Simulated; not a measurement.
# Sn2Tm2Pd4, PBEsol +U: a self-consistent calculation at fixed positions

Program: an electronic-structure code (development build), plane waves with its own PAW datasets. The cell is strained, with displaced atoms. It was generated, and needn't be a real material.

## Input

Lengths are in Å, energies in eV and positions fractional. Keys for the starting density, mixing and convergence are left out.

```yaml
crystal:
  lattice:
    - [-3.388707, -0.031095, 3.494425]
    - [3.139661, -0.047314, 3.245379]
    - [-0.016219, 6.357796, -0.078409]
  symmetry: { detect: false, time_reversal: true }
  atoms:
    - { symbol: Sn, position: [0.020882, 0.970845, 0.988772] }
    - { symbol: Sn, position: [0.495756, 0.555509, 0.495235] }
    - { symbol: Tm, position: [0.987977, 0.978497, 0.503165] }
    - { symbol: Tm, position: [0.507652, 0.538461, 0.9879] }
    - { symbol: Pd, position: [0.017945, 0.434094, 0.25617] }
    - { symbol: Pd, position: [0.517937, 0.009303, 0.762406] }
    - { symbol: Pd, position: [0.982879, 0.473039, 0.720493] }
    - { symbol: Pd, position: [0.498229, 0.996554, 0.291288] }
kpoints:
  mp_grid: { grid: [4, 4, 3], shift: [0.5, 0.5, 0.0] }
magnetization:
  spin_polarized: false
scf:
  occupations: { method: fermi_dirac }
hamiltonian:
  pseudopotentials: { kind: paw }
  xc: pbesol
  hubbard:
    projectors: all-electron-ortho-atomic
    sites:
      - { species: Pd, l: d, u_eff: 2.04 }
      - { species: Tm, l: f, u_eff: 6.63 }
basis:
  ecutwfc: 420
```

## Result

- Free energy: -65114.6006 eV per cell, -8139.3251 eV per atom (its zero depends on the PAW datasets)
- Energy extrapolated to zero smearing: -65114.4324 eV per cell
- Valence electrons: 146
- k-points at the start of the run: 24
- Spin: not polarised

Electrons near each atom are the smooth valence density's integral over a sphere (radii in Å: Sn 1.40, Tm 1.40, Pd 1.40). The spheres may overlap, only waves up to 11 Å⁻¹ are summed, and the values aren't ionic charges.

| Atom | Electrons |
|---|---|
| Sn 1 | 12.42 |
| Sn 2 | 12.58 |
| Tm 3 | 21.21 |
| Tm 4 | 21.07 |
| Pd 5 | 17.48 |
| Pd 6 | 17.56 |
| Pd 7 | 17.54 |
| Pd 8 | 17.57 |

Eigenvalues of the Hubbard occupation matrices (for one spin):

- Tm 3 4f: 0.25 1.00 1.00 1.00 1.00 1.00 1.00
- Tm 4 4f: 0.28 1.00 1.00 1.00 1.00 1.00 1.00
- Pd 5 4d: 0.93 0.94 0.94 0.95 0.95
- Pd 6 4d: 0.93 0.94 0.94 0.94 0.95
- Pd 7 4d: 0.93 0.93 0.94 0.94 0.95
- Pd 8 4d: 0.93 0.94 0.94 0.94 0.95

Long-wave Fourier components of the smooth valence density, as its integral over the cell times exp(-iG·r), in electrons:

| h k l | d, Å | Re | Im |
|---|---|---|---|
| 0 0 1 | 6.356 | -6.62 | 2.70 |
| 1 0 0 | 4.865 | -0.19 | 2.11 |
| 0 1 0 | 4.513 | 2.30 | 3.76 |
| 1 0 -1 | 3.887 | -12.0 | -0.99 |
| 1 0 1 | 3.840 | -21.3 | -2.15 |
| 0 1 -1 | 3.716 | -13.0 | 1.16 |
| 0 1 1 | 3.644 | -17.9 | 0.44 |
| 1 1 0 | 3.362 | 0.28 | -9.20 |
| 1 -1 0 | 3.257 | 1.02 | 10.6 |
| 0 0 2 | 3.178 | 3.07 | 8.04 |
| 1 1 -1 | 3.002 | 7.21 | -5.49 |
| 1 1 1 | 2.942 | 2.10 | -2.08 |
| 1 -1 1 | 2.906 | 8.99 | -1.71 |
| 1 -1 -1 | 2.891 | -0.27 | -1.90 |

This state isn't known to be the ground state.
